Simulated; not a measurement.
# PdO4, r2SCAN: a self-consistent calculation at fixed positions

Program: an electronic-structure code (development build), plane waves with its own PAW datasets. The system is an isolated atom, molecule or cluster in a periodic box.

## Input

Lengths are in Å, energies in eV and positions fractional. Keys for the starting density, mixing and convergence are left out.

```yaml
crystal:
  lattice:
    - [13.224545, 0.0, 0.0]
    - [0.0, 13.004109, 0.0]
    - [0.0, 0.0, 13.370435]
  atoms:
    - { symbol: Pd, position: [0.478854185, 0.487880935, 0.504753401] }
    - { symbol: O, position: [0.595189256, 0.529055435, 0.52683859] }
    - { symbol: O, position: [0.404810744, 0.588327199, 0.50065842] }
    - { symbol: O, position: [0.442422187, 0.411672801, 0.599606316] }
    - { symbol: O, position: [0.474551872, 0.422207499, 0.400393684] }
kpoints:
  mp_grid: { grid: [1, 1, 1], shift: [0.0, 0.0, 0.0] }
magnetization:
  spin_polarized: false
scf:
  occupations: { method: gaussian, width: 0.0692 }
  lower_state_search: "off"
hamiltonian:
  pseudopotentials: { kind: paw }
  xc: r2scan
basis:
  ecutwfc: 500
```

## Result

- Free energy: -9243.2107 eV per cell, -1848.6421 eV per atom (its zero depends on the PAW datasets)
- Energy extrapolated to zero smearing: -9243.1718 eV per cell
- Valence electrons: 42
- k-points at the start of the run: 1
- Spin: not polarised

Electrons near each atom are the smooth valence density's integral over a sphere (radii in Å: Pd 1.40, O 0.95). The spheres may overlap, only waves up to 11 Å⁻¹ are summed, and the values aren't ionic charges.

| Atom | Electrons |
|---|---|
| Pd 1 | 20.21 |
| O 2 | 5.66 |
| O 3 | 5.70 |
| O 4 | 5.62 |
| O 5 | 5.70 |

Long-wave Fourier components of the smooth valence density, as its integral over the cell times exp(-iG·r), in electrons:

| h k l | d, Å | Re | Im |
|---|---|---|---|
| 0 0 1 | 13.370 | -38.7 | 1.56 |
| 1 0 0 | 13.225 | -38.4 | -5.34 |
| 0 1 0 | 13.004 | -38.4 | -3.03 |
| 1 0 1 | 9.402 | 35.5 | 3.53 |
| 1 0 -1 | 9.402 | 35.1 | 5.86 |
| 0 1 1 | 9.322 | 35.6 | 0.47 |
| 0 1 -1 | 9.322 | 35.5 | 3.24 |
| 1 1 0 | 9.272 | 34.6 | 7.79 |
| 1 -1 0 | 9.272 | 35.7 | 0.89 |
| 1 1 1 | 7.619 | -32.3 | -5.58 |
| 1 1 -1 | 7.619 | -32.1 | -6.68 |
| 1 -1 1 | 7.619 | -32.8 | 0.04 |
| 1 -1 -1 | 7.619 | -32.6 | -2.99 |
| 0 0 2 | 6.685 | 30.4 | -2.90 |

This state isn't known to be the ground state.
